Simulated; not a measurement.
# BeK4As2, r2SCAN: a self-consistent calculation at fixed positions

Program: an electronic-structure code (development build), plane waves with its own PAW datasets. The cell is strained, with displaced atoms. It was generated, and needn't be a real material.

## Input

Lengths are in Å, energies in eV and positions fractional. Keys for the starting density, mixing and convergence are left out.

```yaml
crystal:
  lattice:
    - [2.888158, 5.050821, -0.018676]
    - [-2.965672, 5.095574, 0.001295]
    - [-0.004395, -3.39732, 8.978782]
  atoms:
    - { symbol: Be, position: [0.001301, 0.006099, 0.98414] }
    - { symbol: K, position: [0.362025, 0.358736, 0.097839] }
    - { symbol: K, position: [0.597197, 0.626383, 0.870007] }
    - { symbol: As, position: [0.044439, 0.0628, 0.224139] }
    - { symbol: As, position: [0.893202, 0.946071, 0.757564] }
    - { symbol: K, position: [0.209311, 0.192386, 0.589391] }
    - { symbol: K, position: [0.757238, 0.776773, 0.371983] }
kpoints:
  mp_grid: { grid: [4, 4, 2], shift: [0.0, 0.0, 0.0] }
magnetization:
  spin_polarized: false
scf:
  occupations: { method: fermi_dirac, width: 0.0619 }
  lower_state_search: "off"
hamiltonian:
  pseudopotentials: { kind: paw }
  xc: r2scan
basis:
  ecutwfc: 500
```

## Result

- Free energy: -15996.0107 eV per cell, -2285.1444 eV per atom (its zero depends on the PAW datasets)
- Energy extrapolated to zero smearing: -15996.0107 eV per cell
- Valence electrons: 68
- k-points at the start of the run: 20
- Spin: not polarised

Electrons near each atom are the smooth valence density's integral over a sphere (radii in Å: Be 1.31, K 1.40, As 1.40). The spheres may overlap, only waves up to 11 Å⁻¹ are summed, and the values aren't ionic charges.

| Atom | Electrons |
|---|---|
| Be 1 | 1.96 |
| K 2 | 7.82 |
| K 3 | 7.82 |
| As 4 | 14.03 |
| As 5 | 14.09 |
| K 6 | 7.82 |
| K 7 | 7.81 |

Long-wave Fourier components of the smooth valence density, as its integral over the cell times exp(-iG·r), in electrons:

| h k l | d, Å | Re | Im |
|---|---|---|---|
| 0 0 1 | 8.973 | 4.49 | 0.04 |
| 0 1 0 | 5.018 | 20.1 | -0.82 |
| 1 1 -1 | 4.988 | 19.5 | 1.98 |
| 1 0 0 | 4.944 | 16.0 | 3.41 |
| 0 1 -1 | 4.766 | 1.59 | -0.88 |
| 1 1 0 | 4.741 | 5.76 | 0.32 |
| 1 0 -1 | 4.729 | 3.51 | 1.94 |
| 0 0 2 | 4.486 | -19.2 | -1.60 |
| 0 1 1 | 4.075 | -12.7 | -0.83 |
| 1 1 -2 | 4.058 | -20.8 | -0.59 |
| 1 0 1 | 4.018 | -13.5 | -3.45 |
| 0 1 -2 | 3.696 | 0.99 | -0.36 |
| 1 0 -2 | 3.692 | 1.45 | -3.68 |
| 1 1 1 | 3.686 | 3.98 | 2.36 |

This state isn't known to be the ground state.
